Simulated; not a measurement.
# ICo3N, r2SCAN with spin-orbit coupling: a self-consistent calculation at fixed positions

Program: an electronic-structure code (development build), plane waves with its own PAW datasets. The cell is a known structure type with other elements put in, at an estimated volume. It was generated, and needn't be a real material.

## Input

Lengths are in Å, energies in eV and positions fractional. Keys for the starting density, mixing and convergence are left out.

```yaml
crystal:
  lattice:
    - [4.157644, 0.0, 0.0]
    - [0.0, 4.157644, 0.0]
    - [0.0, 0.0, 4.157644]
  atoms:
    - { symbol: I, position: [0.0, 0.0, 0.0] }
    - { symbol: Co, position: [0.0, 0.5, 0.5], spin: 3, spin_axis: [-0.48885, -0.00852, -0.87233] }
    - { symbol: Co, position: [0.5, 0.0, 0.5], spin: 3, spin_axis: [-0.48885, -0.00852, -0.87233] }
    - { symbol: Co, position: [0.5, 0.5, 0.0], spin: 3, spin_axis: [-0.48885, -0.00852, -0.87233] }
    - { symbol: "N", position: [0.5, 0.5, 0.5] }
kpoints:
  mp_grid: { grid: [4, 4, 4], shift: [0.5, 0.5, 0.5] }
magnetization:
  noncollinear: true
  spin_orbit: true
scf:
  occupations: { method: fermi_dirac }
hamiltonian:
  pseudopotentials: { kind: paw_fr }
  xc: r2scan
basis:
  ecutwfc: 500
```

## Result

- Free energy: -23288.3053 eV per cell, -4657.6611 eV per atom (its zero depends on the PAW datasets)
- Energy extrapolated to zero smearing: -23288.2481 eV per cell
- Valence electrons: 73
- k-points at the start of the run: 32
- Spin: spinor wavefunctions
- Total spin moment of the cell: about (-3.4, -0.1, -6.0) μB

Electrons near each atom are the smooth valence density's integral over a sphere (radii in Å: I 1.40, Co 1.39, N 1.02). The spheres may overlap, only waves up to 11 Å⁻¹ are summed, and the values aren't ionic charges. The spin moments are the program's own, under a smooth weight round each atom that overlaps its neighbours', so an atom can show some of a neighbour's spin and they needn't add up to the total.

| Atom | Electrons | Spin moment (x, y, z), μB |
|---|---|---|
| I 1 | 15.26 | -0.08, 0.00, -0.14 |
| Co 2 | 16.44 | -1.00, -0.02, -1.79 |
| Co 3 | 16.42 | -1.01, -0.02, -1.81 |
| Co 4 | 16.44 | -1.01, -0.02, -1.79 |
| N 5 | 4.92 | -0.25, 0.00, -0.45 |

Long-wave Fourier components of the smooth valence density, as its integral over the cell times exp(-iG·r), in electrons:

| h k l | d, Å | Re | Im |
|---|---|---|---|
| 0 0 1 | 4.158 | -5.83 | 0.00 |
| 0 1 0 | 4.158 | -5.85 | 0.00 |
| 1 0 0 | 4.158 | -5.83 | 0.00 |
| 0 1 1 | 2.940 | 0.84 | 0.00 |
| 0 1 -1 | 2.940 | 0.84 | 0.00 |
| 1 0 1 | 2.940 | 0.89 | 0.00 |
| 1 0 -1 | 2.940 | 0.79 | 0.00 |
| 1 1 0 | 2.940 | 0.84 | 0.00 |
| 1 -1 0 | 2.940 | 0.84 | 0.00 |
| 1 1 1 | 2.400 | 38.4 | 0.00 |
| 1 1 -1 | 2.400 | 38.5 | 0.00 |
| 1 -1 1 | 2.400 | 38.4 | 0.00 |
| 1 -1 -1 | 2.400 | 38.5 | 0.00 |
| 0 0 2 | 2.079 | 38.8 | 0.00 |

A later search on this cell and these settings reached a state 3.4 meV per atom lower, so the state above isn't the ground state.
